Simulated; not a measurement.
# La2S2O8, PBE with spin-orbit coupling: a self-consistent calculation at fixed positions

Program: an electronic-structure code (development build), plane waves with its own PAW datasets. The cell is a known structure type with other elements put in, then strained and with its atoms displaced. It was generated, and needn't be a real material.

## Input

Lengths are in Å, energies in eV and positions fractional. Keys for the starting density, mixing and convergence are left out.

```yaml
crystal:
  lattice:
    - [-7.11527, 0.001596, 0.00286]
    - [-0.000478, -3.557064, 3.18]
    - [-0.002072, 3.562565, 3.186164]
  atoms:
    - { symbol: La, position: [0.248625, 0.332194, 0.356181] }
    - { symbol: La, position: [0.746261, 0.657948, 0.657506] }
    - { symbol: S, position: [0.751397, 0.150608, 0.151077] }
    - { symbol: S, position: [0.251874, 0.855631, 0.846117] }
    - { symbol: O, position: [0.750352, 0.83511, 0.185231] }
    - { symbol: O, position: [0.752283, 0.185596, 0.845016] }
    - { symbol: O, position: [0.254957, 0.151458, 0.81182] }
    - { symbol: O, position: [0.249781, 0.806648, 0.154535] }
    - { symbol: O, position: [0.919901, 0.29597, 0.292912] }
    - { symbol: O, position: [0.57713, 0.302335, 0.307167] }
    - { symbol: O, position: [0.421142, 0.709403, 0.717861] }
    - { symbol: O, position: [0.082477, 0.695351, 0.692397] }
kpoints:
  mp_grid: { grid: [3, 4, 4], shift: [0.0, 0.0, 0.0] }
magnetization:
  noncollinear: true
  spin_orbit: true
scf:
  occupations: { method: cold, width: 0.0467 }
hamiltonian:
  pseudopotentials: { kind: paw_fr }
  xc: pbe
total_charge: -1
basis:
  ecutwfc: 420
```

## Result

- Free energy: -18842.3989 eV per cell, -1570.1999 eV per atom (its zero depends on the PAW datasets)
- Energy extrapolated to zero smearing: -18842.3978 eV per cell
- Valence electrons: 83
- k-points at the start of the run: 26
- Spin: spinor wavefunctions, with every site's spin moment under 0.01 μB

Electrons near each atom are the smooth valence density's integral over a sphere (radii in Å: La 1.40, S 1.32, O 0.95). The spheres may overlap, only waves up to 11 Å⁻¹ are summed, and the values aren't ionic charges.

| Atom | Electrons |
|---|---|
| La 1 | 8.48 |
| La 2 | 8.45 |
| S 3 | 9.45 |
| S 4 | 9.90 |
| O 5 | 5.91 |
| O 6 | 5.96 |
| O 7 | 6.04 |
| O 8 | 5.92 |
| O 9 | 5.96 |
| O 10 | 5.88 |
| O 11 | 6.00 |
| O 12 | 5.90 |

Long-wave Fourier components of the smooth valence density, as its integral over the cell times exp(-iG·r), in electrons:

| h k l | d, Å | Re | Im |
|---|---|---|---|
| 1 0 0 | 7.115 | -0.34 | -0.10 |
| 0 0 1 | 4.750 | 0.11 | 0.44 |
| 0 1 0 | 4.742 | 0.72 | 0.05 |
| 1 0 1 | 3.952 | 5.82 | -0.14 |
| 1 0 -1 | 3.949 | -6.30 | 1.06 |
| 1 1 0 | 3.946 | 5.23 | -0.84 |
| 1 -1 0 | 3.945 | -5.58 | -0.27 |
| 0 1 -1 | 3.560 | 25.0 | 0.59 |
| 2 0 0 | 3.558 | -25.3 | 0.16 |
| 1 -1 1 | 3.184 | -0.76 | 0.26 |
| 0 1 1 | 3.183 | -2.10 | 1.15 |
| 1 1 -1 | 3.183 | 0.49 | -0.54 |
| 1 1 1 | 2.906 | 10.4 | -1.01 |
| 1 -1 -1 | 2.905 | -9.82 | 1.29 |

This state isn't known to be the ground state.
